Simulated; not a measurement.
# VC4H12, r2SCAN: a self-consistent calculation at fixed positions

Program: an electronic-structure code (development build), plane waves with its own PAW datasets. The system is an isolated atom, molecule or cluster in a periodic box.

## Input

Lengths are in Å, energies in eV and positions fractional. Keys for the starting density, mixing and convergence are left out.

```yaml
crystal:
  lattice:
    - [13.688099, 0.0, 0.0]
    - [0.0, 13.641847, 0.0]
    - [0.0, 0.0, 13.693753]
  atoms:
    - { symbol: V, position: [0.483079688, 0.486924624, 0.498062373], spin: 2 }
    - { symbol: C, position: [0.381785043, 0.475267091, 0.614302305] }
    - { symbol: H, position: [0.352204782, 0.552016685, 0.632813462] }
    - { symbol: H, position: [0.322635221, 0.424045546, 0.58710358] }
    - { symbol: H, position: [0.416414878, 0.443587023, 0.677497993] }
    - { symbol: C, position: [0.432436461, 0.401753883, 0.375901333] }
    - { symbol: H, position: [0.369556321, 0.421919759, 0.356144779] }
    - { symbol: H, position: [0.494346913, 0.404156199, 0.322502007] }
    - { symbol: H, position: [0.429886551, 0.323729092, 0.403953883] }
    - { symbol: C, position: [0.621695361, 0.431965892, 0.547762402] }
    - { symbol: H, position: [0.647073713, 0.481250188, 0.60507828] }
    - { symbol: H, position: [0.617457742, 0.358980852, 0.571245397] }
    - { symbol: H, position: [0.677364779, 0.430516666, 0.491418509] }
    - { symbol: C, position: [0.498866073, 0.637793028, 0.448451251] }
    - { symbol: H, position: [0.446869751, 0.676270908, 0.502170663] }
    - { symbol: H, position: [0.570872963, 0.652876948, 0.460213441] }
    - { symbol: H, position: [0.480971983, 0.638000889, 0.376133551] }
kpoints:
  mp_grid: { grid: [1, 1, 1], shift: [0.0, 0.0, 0.0] }
magnetization:
  spin_polarized: true
scf:
  occupations: { method: fermi_dirac }
hamiltonian:
  pseudopotentials: { kind: paw }
  xc: r2scan
total_charge: 1
basis:
  ecutwfc: 500
```

## Result

- Free energy: -4108.5537 eV per cell, -241.6796 eV per atom (its zero depends on the PAW datasets)
- Energy extrapolated to zero smearing: -4108.5537 eV per cell
- Valence electrons: 40
- k-points at the start of the run: 1
- Spin: collinear, with every site's spin moment under 0.01 μB

Electrons near each atom are the smooth valence density's integral over a sphere (radii in Å: V 1.40, C 1.06, H 0.66). The spheres may overlap, only waves up to 11 Å⁻¹ are summed, and the values aren't ionic charges.

| Atom | Electrons |
|---|---|
| V 1 | 11.99 |
| C 2 | 4.29 |
| H 3 | 0.78 |
| H 4 | 0.80 |
| H 5 | 0.87 |
| C 6 | 4.45 |
| H 7 | 1.07 |
| H 8 | 0.82 |
| H 9 | 0.81 |
| C 10 | 4.42 |
| H 11 | 0.85 |
| H 12 | 0.91 |
| H 13 | 0.86 |
| C 14 | 4.44 |
| H 15 | 0.78 |
| H 16 | 0.95 |
| H 17 | 0.95 |

Long-wave Fourier components of the smooth valence density, as its integral over the cell times exp(-iG·r), in electrons:

| h k l | d, Å | Re | Im |
|---|---|---|---|
| 0 0 1 | 13.694 | -34.1 | -0.45 |
| 1 0 0 | 13.688 | -33.9 | -3.84 |
| 0 1 0 | 13.642 | -33.9 | -3.70 |
| 1 0 1 | 9.681 | 28.8 | 3.83 |
| 1 0 -1 | 9.681 | 29.4 | 0.20 |
| 0 1 1 | 9.665 | 29.2 | 1.40 |
| 0 1 -1 | 9.665 | 28.7 | 3.21 |
| 1 1 0 | 9.663 | 28.2 | 5.61 |
| 1 -1 0 | 9.663 | 28.9 | 1.34 |
| 1 1 1 | 7.895 | -25.1 | -2.12 |
| 1 1 -1 | 7.895 | -24.5 | -3.66 |
| 1 -1 1 | 7.895 | -24.5 | -2.52 |
| 1 -1 -1 | 7.895 | -24.4 | 0.83 |
| 0 0 2 | 6.847 | 20.6 | 0.33 |

This state isn't known to be the ground state.
